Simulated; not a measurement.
# AuOK3, r2SCAN: a self-consistent calculation at fixed positions

Program: an electronic-structure code (development build), plane waves with its own PAW datasets. The cell is strained, with displaced atoms. It was generated, and needn't be a real material.

## Input

Lengths are in Å, energies in eV and positions fractional. Keys for the starting density, mixing and convergence are left out.

```yaml
crystal:
  lattice:
    - [5.260024, 0.046436, 0.05501]
    - [0.046436, 5.19425, -0.017847]
    - [0.05501, -0.017847, 5.124587]
  atoms:
    - { symbol: Au, position: [0.992083, 0.000698, 0.016269] }
    - { symbol: O, position: [0.515416, 0.505648, 0.495808] }
    - { symbol: K, position: [0.499209, 0.492086, 0.018541] }
    - { symbol: K, position: [0.990857, 0.502887, 0.50161] }
    - { symbol: K, position: [0.505189, 0.990177, 0.505654] }
kpoints:
  mp_grid: { grid: [4, 4, 4], shift: [0.0, 0.5, 0.0] }
magnetization:
  spin_polarized: false
scf:
  occupations: { method: gaussian, width: 0.0662 }
  lower_state_search: "off"
hamiltonian:
  pseudopotentials: { kind: paw }
  xc: r2scan
basis:
  ecutwfc: 500
```

## Result

- Free energy: -18360.9667 eV per cell, -3672.1933 eV per atom (its zero depends on the PAW datasets)
- Energy extrapolated to zero smearing: -18360.9667 eV per cell
- Valence electrons: 52
- k-points at the start of the run: 32
- Spin: not polarised

Electrons near each atom are the smooth valence density's integral over a sphere (radii in Å: Au 1.40, O 0.95, K 1.40). The spheres may overlap, only waves up to 11 Å⁻¹ are summed, and the values aren't ionic charges.

| Atom | Electrons |
|---|---|
| Au 1 | 17.80 |
| O 2 | 5.59 |
| K 3 | 7.91 |
| K 4 | 7.89 |
| K 5 | 7.89 |

Long-wave Fourier components of the smooth valence density, as the integral over the cell of the density times exp(-iG·r), in electrons:

| h k l | d, Å | Re | Im |
|---|---|---|---|
| 1 0 0 | 5.258 | 3.13 | 1.98 |
| 0 1 0 | 5.194 | 3.11 | 0.34 |
| 0 0 1 | 5.124 | 2.96 | -2.29 |
| 1 1 0 | 3.729 | 13.3 | -0.13 |
| 1 0 1 | 3.709 | 13.3 | -1.13 |
| 1 -1 0 | 3.663 | 13.2 | 0.27 |
| 0 1 -1 | 3.661 | 13.2 | -0.56 |
| 0 1 1 | 3.634 | 13.0 | -1.44 |
| 1 0 -1 | 3.631 | 12.9 | 0.36 |
| 1 1 1 | 3.029 | 22.6 | -0.39 |
| 1 -1 1 | 3.008 | 22.3 | -1.54 |
| 1 1 -1 | 3.001 | 22.2 | 3.89 |
| 1 -1 -1 | 2.952 | 21.9 | 2.69 |
| 2 0 0 | 2.629 | 27.6 | 0.47 |

This state isn't known to be the ground state.
